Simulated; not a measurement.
# Si2CeAg2, HSE06: a self-consistent calculation at fixed positions

Program: an electronic-structure code (development build), plane waves with its own PAW datasets. The cell is strained, with displaced atoms. It was generated, and needn't be a real material.

## Input

Lengths are in Å, energies in eV and positions fractional. Keys for the starting density, mixing and convergence are left out.

```yaml
crystal:
  lattice:
    - [-0.037816, 4.164479, 0.054593]
    - [4.25119, -0.037816, -0.067007]
    - [2.190623, 1.994946, -5.570128]
  atoms:
    - { symbol: Si, position: [0.372709, 0.318882, 0.234891] }
    - { symbol: Si, position: [0.588475, 0.60525, 0.785111] }
    - { symbol: Ce, position: [0.010998, 0.006047, 0.015305] }
    - { symbol: Ag, position: [0.75144, 0.264478, 0.507252] }
    - { symbol: Ag, position: [0.21359, 0.734613, 0.496002] }
kpoints:
  mp_grid: { grid: [3, 3, 2], shift: [0, 0, 0] }
magnetization:
  spin_polarized: false
scf:
  occupations: { method: fermi_dirac }
hamiltonian:
  pseudopotentials: { kind: paw }
  xc: hse06
basis:
  ecutwfc: 420
```

## Result

The hybrid ran on the mesh above. Its free energy and density were then corrected to a 5×5×3 mesh, by adding the change that a PBE run showed between the two meshes.

- Free energy: -23040.1072 eV per cell, -4608.0214 eV per atom (its zero depends on the PAW datasets)
- Valence electrons: 58
- k-points at the start of the run: 10
- Spin: not polarised

Electrons near each atom are the smooth valence density's integral over a sphere (radii in Å: Si 1.40, Ce 1.40, Ag 1.40). The spheres may overlap, only waves up to 11 Å⁻¹ are summed, and the values aren't ionic charges.

| Atom | Electrons |
|---|---|
| Si 1 | 3.47 |
| Si 2 | 3.34 |
| Ce 3 | 9.21 |
| Ag 4 | 18.26 |
| Ag 5 | 18.31 |

Long-wave Fourier components of the smooth valence density, as the integral over the cell of the density times exp(-iG·r), in electrons:

| h k l | d, Å | Re | Im |
|---|---|---|---|
| 0 0 1 | 5.561 | -23.8 | -0.56 |
| 0 1 1 | 4.010 | 7.03 | -1.58 |
| 1 0 0 | 3.931 | 7.02 | -0.47 |
| 0 1 0 | 3.930 | 1.41 | -0.87 |
| 1 0 1 | 3.867 | -0.98 | -1.72 |
| 1 -1 0 | 3.000 | -18.7 | -3.10 |
| 1 1 1 | 2.948 | -18.1 | -2.77 |
| 0 1 2 | 2.837 | 0.52 | -0.82 |
| 1 0 -1 | 2.804 | 2.79 | 0.01 |
| 0 0 2 | 2.780 | 25.9 | -1.02 |
| 0 1 -1 | 2.752 | 6.20 | 0.55 |
| 1 0 2 | 2.735 | 8.86 | -0.58 |
| 1 -1 -1 | 2.685 | 27.2 | 2.93 |
| 1 1 2 | 2.608 | 25.1 | 1.11 |

This state isn't known to be the ground state. Spin polarisation was switched off, and a magnetic state may lie much lower.
